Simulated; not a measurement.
# CdGa2Se4, r2SCAN: a self-consistent calculation at fixed positions

Program: an electronic-structure code (development build), plane waves with its own PAW datasets. The cell is a known structure type with other elements put in, at an estimated volume. It was generated, and needn't be a real material.

## Input

Lengths are in Å, energies in eV and positions fractional. Keys for the starting density, mixing and convergence are left out.

```yaml
crystal:
  lattice:
    - [0.0, 5.686106, 0.0]
    - [5.686106, 0.0, 0.0]
    - [2.843053, 2.843053, -5.510661]
  atoms:
    - { symbol: Cd, position: [0.0, 0.0, 0.0] }
    - { symbol: Ga, position: [0.75, 0.25, 0.5] }
    - { symbol: Ga, position: [0.5, 0.5, 0.0] }
    - { symbol: Se, position: [0.395, 0.405, 0.73] }
    - { symbol: Se, position: [0.595, 0.125, 0.27] }
    - { symbol: Se, position: [0.875, 0.865, 0.73] }
    - { symbol: Se, position: [0.135, 0.605, 0.27] }
kpoints:
  mp_grid: { grid: [4, 4, 3], shift: [0.5, 0.5, 0.5] }
magnetization:
  spin_polarized: false
scf:
  occupations: { method: fermi_dirac, width: 0.0218 }
  lower_state_search: "off"
hamiltonian:
  pseudopotentials: { kind: paw }
  xc: r2scan
basis:
  ecutwfc: 500
```

## Result

- Free energy: -37766.4214 eV per cell, -5395.2031 eV per atom (its zero depends on the PAW datasets)
- Energy extrapolated to zero smearing: -37766.4214 eV per cell
- Valence electrons: 110
- k-points at the start of the run: 24
- Spin: not polarised

Electrons near each atom are the smooth valence density's integral over a sphere (radii in Å: Cd 1.40, Ga 1.40, Se 1.40). The spheres may overlap, only waves up to 11 Å⁻¹ are summed, and the values aren't ionic charges.

| Atom | Electrons |
|---|---|
| Cd 1 | 18.77 |
| Ga 2 | 12.12 |
| Ga 3 | 12.16 |
| Se 4 | 15.13 |
| Se 5 | 15.13 |
| Se 6 | 15.13 |
| Se 7 | 15.13 |

Long-wave Fourier components of the smooth valence density, as its integral over the cell times exp(-iG·r), in electrons:

| h k l | d, Å | Re | Im |
|---|---|---|---|
| 0 0 1 | 5.511 | 10.3 | 0.00 |
| 0 1 0 | 5.053 | 2.52 | -9.72 |
| 0 1 1 | 5.053 | 2.52 | 9.72 |
| 1 0 0 | 5.053 | 2.52 | 9.72 |
| 1 0 1 | 5.053 | 2.52 | -9.72 |
| 1 1 1 | 4.021 | 16.0 | 0.00 |
| 1 -1 0 | 4.021 | 16.0 | 0.00 |
| 1 1 0 | 3.248 | 32.9 | 45.1 |
| 1 1 2 | 3.248 | 32.9 | -45.1 |
| 1 -1 1 | 3.248 | 32.9 | 45.1 |
| 1 -1 -1 | 3.248 | 32.9 | -45.1 |
| 0 1 2 | 3.086 | 8.04 | -9.78 |
| 0 1 -1 | 3.086 | 8.04 | 9.78 |
| 1 0 2 | 3.086 | 8.04 | 9.78 |

This state isn't known to be the ground state.
